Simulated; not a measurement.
# Ba2Ti2O6, r2SCAN +U: a self-consistent calculation at fixed positions

Program: an electronic-structure code (development build), plane waves with its own PAW datasets. The cell matches entry 9016152 of the Crystallography Open Database, at 1.032 times its volume per atom.

## Input

Lengths are in Å, energies in eV and positions fractional. Keys for the starting density, mixing and convergence are left out.

```yaml
crystal:
  lattice:
    - [8.09375533, 0.0, 0.0]
    - [0.0115114, 4.04685745, 0.0]
    - [0.0115114, 0.01148108, 4.04684735]
  atoms:
    - { symbol: Ba, position: [0.0, 0.0, 0.0] }
    - { symbol: Ba, position: [0.5, 0.0, 0.0] }
    - { symbol: Ti, position: [0.24225, 0.4845, 0.4845] }
    - { symbol: Ti, position: [0.74225, 0.4845, 0.4845] }
    - { symbol: O, position: [0.2543, 0.5086, 0.0175] }
    - { symbol: O, position: [0.7543, 0.5086, 0.0175] }
    - { symbol: O, position: [0.00875, 0.5086, 0.5086] }
    - { symbol: O, position: [0.50875, 0.5086, 0.5086] }
    - { symbol: O, position: [0.2543, 0.0175, 0.5086] }
    - { symbol: O, position: [0.7543, 0.0175, 0.5086] }
kpoints:
  mp_grid: { grid: [3, 5, 5], shift: [0.0, 0.5, 0.5] }
magnetization:
  spin_polarized: false
scf:
  occupations: { method: fermi_dirac }
hamiltonian:
  pseudopotentials: { kind: paw }
  xc: r2scan
  hubbard:
    projectors: all-electron-ortho-atomic
    sites: [{ species: Ti, l: d, u_eff: 1.54 }]
basis:
  ecutwfc: 500
```

## Result

- Free energy: -20364.9652 eV per cell, -2036.4965 eV per atom (its zero depends on the PAW datasets)
- Energy extrapolated to zero smearing: -20364.9652 eV per cell
- Valence electrons: 80
- k-points at the start of the run: 24
- Spin: not polarised

Electrons near each atom are the smooth valence density's integral over a sphere (radii in Å: Ba 1.40, Ti 1.40, O 0.95). The spheres may overlap, only waves up to 11 Å⁻¹ are summed, and the values aren't ionic charges.

| Atom | Electrons |
|---|---|
| Ba 1 | 7.41 |
| Ba 2 | 7.41 |
| Ti 3 | 11.67 |
| Ti 4 | 11.67 |
| O 5 | 5.74 |
| O 6 | 5.74 |
| O 7 | 5.74 |
| O 8 | 5.74 |
| O 9 | 5.74 |
| O 10 | 5.74 |

Eigenvalues of the Hubbard occupation matrices (for one spin):

- Ti 3 3d: 0.18 0.19 0.19 0.28 0.28
- Ti 4 3d: 0.18 0.19 0.19 0.28 0.28

Long-wave Fourier components of the smooth valence density, as its integral over the cell times exp(-iG·r), in electrons:

| h k l | d, Å | Re | Im |
|---|---|---|---|
| 2 0 0 | 4.047 | -17.0 | -1.74 |
| 0 0 1 | 4.047 | -17.0 | -1.74 |
| 0 1 0 | 4.047 | -17.0 | -1.74 |
| 0 1 1 | 2.866 | 11.0 | 4.69 |
| 2 0 1 | 2.866 | 11.0 | 4.69 |
| 2 1 0 | 2.866 | 11.0 | 4.69 |
| 2 0 -1 | 2.857 | 11.1 | 0.00 |
| 2 -1 0 | 2.857 | 11.1 | 0.00 |
| 0 1 -1 | 2.857 | 11.1 | 0.00 |
| 2 1 1 | 2.343 | 14.5 | -8.25 |
| 2 -1 -1 | 2.334 | 14.5 | 2.76 |
| 2 -1 1 | 2.334 | 14.5 | -2.76 |
| 2 1 -1 | 2.334 | 14.5 | -2.76 |
| 4 0 0 | 2.023 | 29.8 | -0.88 |

This state isn't known to be the ground state.
